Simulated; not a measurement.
# NiMn, LDA with spin-orbit coupling: a self-consistent calculation at fixed positions

Program: an electronic-structure code (development build), plane waves with its own PAW datasets. The cell is a known structure type with other elements put in, at an estimated volume, with no exact symmetry. It was generated, and needn't be a real material.

## Input

Lengths are in Å, energies in eV and positions fractional. Keys for the starting density, mixing and convergence are left out.

```yaml
crystal:
  lattice:
    - [3.57267283, 1.71618178, 1.79950814]
    - [1.76875917, 3.58331899, 1.87024778]
    - [1.78111888, 1.70210492, 3.51955573]
  atoms:
    - { symbol: Ni, position: [0.000715839, 0.997856429, 0.986916726], spin: 1.25, spin_axis: [-0.75792, 0.64871, 0.06879] }
    - { symbol: Mn, position: [0.49190174, 0.539391264, 0.469987643], spin: 2.81, spin_axis: [-0.14852, -0.96649, 0.20937] }
kpoints:
  mp_grid: { grid: [8, 8, 8], shift: [0.5, 0.5, 0.0] }
magnetization:
  noncollinear: true
  spin_orbit: true
scf:
  occupations: { method: cold, width: 0.2227 }
hamiltonian:
  pseudopotentials: { kind: paw_fr }
  xc: lda
basis:
  ecutwfc: 420
```

## Result

The moments were held by a constraint that the input above leaves out: spin_locking {"lock_directions": true}.

- Free energy: -9614.7092 eV per cell, -4807.3546 eV per atom (its zero depends on the PAW datasets)
- Energy extrapolated to zero smearing: -9614.7089 eV per cell
- Valence electrons: 33
- k-points at the start of the run: 512
- Spin: spinor wavefunctions
- Total spin moment of the cell: about (-0.1, -0.7, 0.1) μB

Electrons near each atom are the smooth valence density's integral over a sphere (radii in Å: Ni 1.38, Mn 1.40). The spheres may overlap, only waves up to 11 Å⁻¹ are summed, and the values aren't ionic charges. The spin moments are the program's own, under a smooth weight round each atom that overlaps its neighbours', so an atom can show some of a neighbour's spin and they needn't add up to the total.

| Atom | Electrons | Spin moment (x, y, z), μB |
|---|---|---|
| Ni 1 | 18.01 | 0.00, -0.02, 0.00 |
| Mn 2 | 14.97 | -0.10, -0.66, 0.14 |

Long-wave Fourier components of the smooth valence density, as the integral over the cell of the density times exp(-iG·r), in electrons:

| h k l | d, Å | Re | Im |
|---|---|---|---|
| 1 1 1 | 4.099 | 3.11 | 1.50 |
| 0 1 0 | 2.202 | 3.35 | 2.16 |
| 1 0 0 | 2.173 | 3.10 | -0.46 |
| 0 0 1 | 2.084 | 3.16 | -0.56 |
| 0 1 1 | 2.080 | 18.4 | 0.57 |
| 1 0 1 | 2.067 | 18.1 | 2.65 |
| 2 2 2 | 2.049 | 18.1 | 1.81 |
| 1 1 0 | 2.030 | 17.9 | -1.37 |
| 1 2 1 | 1.834 | 16.1 | -0.69 |
| 2 1 1 | 1.792 | 16.0 | 1.10 |
| 1 1 2 | 1.723 | 15.1 | 2.69 |
| 1 2 2 | 1.645 | 2.61 | 2.00 |
| 2 2 1 | 1.635 | 2.84 | 2.05 |
| 2 1 2 | 1.620 | 2.76 | 0.12 |
